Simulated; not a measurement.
# Ba6S6, r2SCAN: a self-consistent calculation at fixed positions

Program: an electronic-structure code (development build), plane waves with its own PAW datasets. The cell is a slab in vacuum. It was generated, and needn't be a real material.

## Input

Lengths are in Å, energies in eV and positions fractional. Keys for the starting density, mixing and convergence are left out.

```yaml
crystal:
  lattice:
    - [6.367633, 0.0, 0.0]
    - [0.100279, -4.519544, 0.0]
    - [0.0, 0.0, 22.445801]
  atoms:
    - { symbol: Ba, position: [0.295153, 0.292623, 0.05465] }
    - { symbol: Ba, position: [0.755157, 0.775359, 0.155202] }
    - { symbol: Ba, position: [0.182849, 0.238014, 0.250775] }
    - { symbol: Ba, position: [0.679375, 0.746946, 0.360151] }
    - { symbol: Ba, position: [0.221953, 0.240521, 0.446055] }
    - { symbol: Ba, position: [0.803584, 0.735493, 0.55719] }
    - { symbol: S, position: [0.7319, 0.126102, 0.055451] }
    - { symbol: S, position: [0.201775, 0.778219, 0.149762] }
    - { symbol: S, position: [0.740135, 0.206128, 0.242691] }
    - { symbol: S, position: [0.212903, 0.64985, 0.334434] }
    - { symbol: S, position: [0.702752, 0.212138, 0.457312] }
    - { symbol: S, position: [0.209431, 0.76661, 0.568658] }
kpoints:
  mp_grid: { grid: [3, 4, 1], shift: [0.0, 0.5, 0.0] }
magnetization:
  spin_polarized: false
scf:
  occupations: { method: fermi_dirac, width: 0.0202 }
  lower_state_search: "off"
hamiltonian:
  pseudopotentials: { kind: paw }
  xc: r2scan
basis:
  ecutwfc: 500
```

## Result

- Free energy: -41244.6042 eV per cell, -3437.0504 eV per atom (its zero depends on the PAW datasets)
- Energy extrapolated to zero smearing: -41244.6042 eV per cell
- Valence electrons: 96
- k-points at the start of the run: 6
- Spin: not polarised

Electrons near each atom are the smooth valence density's integral over a sphere (radii in Å: Ba 1.40, S 1.32). The spheres may overlap, only waves up to 11 Å⁻¹ are summed, and the values aren't ionic charges.

| Atom | Electrons |
|---|---|
| Ba 1 | 7.35 |
| Ba 2 | 7.48 |
| Ba 3 | 7.46 |
| Ba 4 | 7.34 |
| Ba 5 | 7.32 |
| Ba 6 | 7.43 |
| S 7 | 5.32 |
| S 8 | 5.37 |
| S 9 | 5.39 |
| S 10 | 5.40 |
| S 11 | 5.35 |
| S 12 | 5.30 |

Long-wave Fourier components of the smooth valence density, as its integral over the cell times exp(-iG·r), in electrons:

| h k l | d, Å | Re | Im |
|---|---|---|---|
| 0 0 1 | 22.446 | -14.6 | -45.5 |
| 0 0 2 | 11.223 | 9.56 | -11.8 |
| 0 0 3 | 7.482 | -7.80 | -3.96 |
| 1 0 0 | 6.366 | 3.46 | 0.30 |
| 1 0 1 | 6.125 | -3.71 | -1.71 |
| 1 0 -1 | 6.125 | -2.80 | -0.72 |
| 0 0 4 | 5.612 | 0.05 | -11.0 |
| 1 0 2 | 5.537 | -1.14 | -3.31 |
| 1 0 -2 | 5.537 | -4.42 | 5.30 |
| 1 0 3 | 4.848 | -4.94 | 3.72 |
| 1 0 -3 | 4.848 | -4.61 | -12.3 |
| 0 1 0 | 4.519 | 3.60 | 0.84 |
| 0 0 5 | 4.489 | 3.27 | -1.25 |
| 0 1 1 | 4.431 | -1.44 | -9.54 |

This state isn't known to be the ground state.
